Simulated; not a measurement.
# Ga4Cl2, PBE: a self-consistent calculation at fixed positions

Program: an electronic-structure code (development build), plane waves with its own PAW datasets. The cell is a known structure type with other elements put in, then strained and with its atoms displaced. It was generated, and needn't be a real material.

## Input

Lengths are in Å, energies in eV and positions fractional. Keys for the starting density, mixing and convergence are left out.

```yaml
crystal:
  lattice:
    - [-0.059138, 4.31404, -0.086631]
    - [4.243423, -0.059138, 0.033597]
    - [2.036733, 2.270325, -6.850903]
  atoms:
    - { symbol: Ga, position: [0.388996, 0.401843, 0.19077] }
    - { symbol: Ga, position: [0.110501, 0.633933, 0.691324] }
    - { symbol: Ga, position: [0.364353, 0.861827, 0.299665] }
    - { symbol: Ga, position: [0.60064, 0.580127, 0.828901] }
    - { symbol: Cl, position: [0.025028, 0.029161, 0.000201] }
    - { symbol: Cl, position: [0.719654, 0.24417, 0.538791] }
kpoints:
  mp_grid: { grid: [5, 5, 3], shift: [0.5, 0.0, 0.0] }
magnetization:
  spin_polarized: false
scf:
  occupations: { method: fermi_dirac }
  lower_state_search: "off"
hamiltonian:
  pseudopotentials: { kind: paw }
  xc: pbe
basis:
  ecutwfc: 420
```

## Result

- Free energy: -17290.5475 eV per cell, -2881.7579 eV per atom (its zero depends on the PAW datasets)
- Energy extrapolated to zero smearing: -17290.5021 eV per cell
- Valence electrons: 66
- k-points at the start of the run: 38
- Spin: not polarised

Electrons near each atom are the smooth valence density's integral over a sphere (radii in Å: Ga 1.40, Cl 1.28). The spheres may overlap, only waves up to 11 Å⁻¹ are summed, and the values aren't ionic charges.

| Atom | Electrons |
|---|---|
| Ga 1 | 12.23 |
| Ga 2 | 12.14 |
| Ga 3 | 12.17 |
| Ga 4 | 12.24 |
| Cl 5 | 6.15 |
| Cl 6 | 6.14 |

Long-wave Fourier components of the smooth valence density, as its integral over the cell times exp(-iG·r), in electrons:

| h k l | d, Å | Re | Im |
|---|---|---|---|
| 0 0 1 | 6.819 | 2.22 | 0.62 |
| 1 0 1 | 4.159 | -16.2 | 13.9 |
| 0 1 0 | 4.068 | -12.9 | 9.03 |
| 1 0 0 | 4.063 | -11.5 | -11.1 |
| 0 1 1 | 4.033 | -11.0 | -14.1 |
| 0 0 2 | 3.410 | -19.5 | -1.26 |
| 1 0 2 | 3.193 | 5.49 | 4.84 |
| 0 1 -1 | 3.125 | 5.12 | 10.1 |
| 0 1 2 | 3.078 | 4.87 | -7.42 |
| 1 0 -1 | 3.066 | 9.84 | -11.6 |
| 1 -1 0 | 3.065 | 0.05 | -2.14 |
| 1 1 1 | 2.983 | 0.60 | -2.73 |
| 1 -1 1 | 2.838 | 22.6 | -0.32 |
| 1 -1 -1 | 2.755 | 15.9 | 1.67 |

This state isn't known to be the ground state.
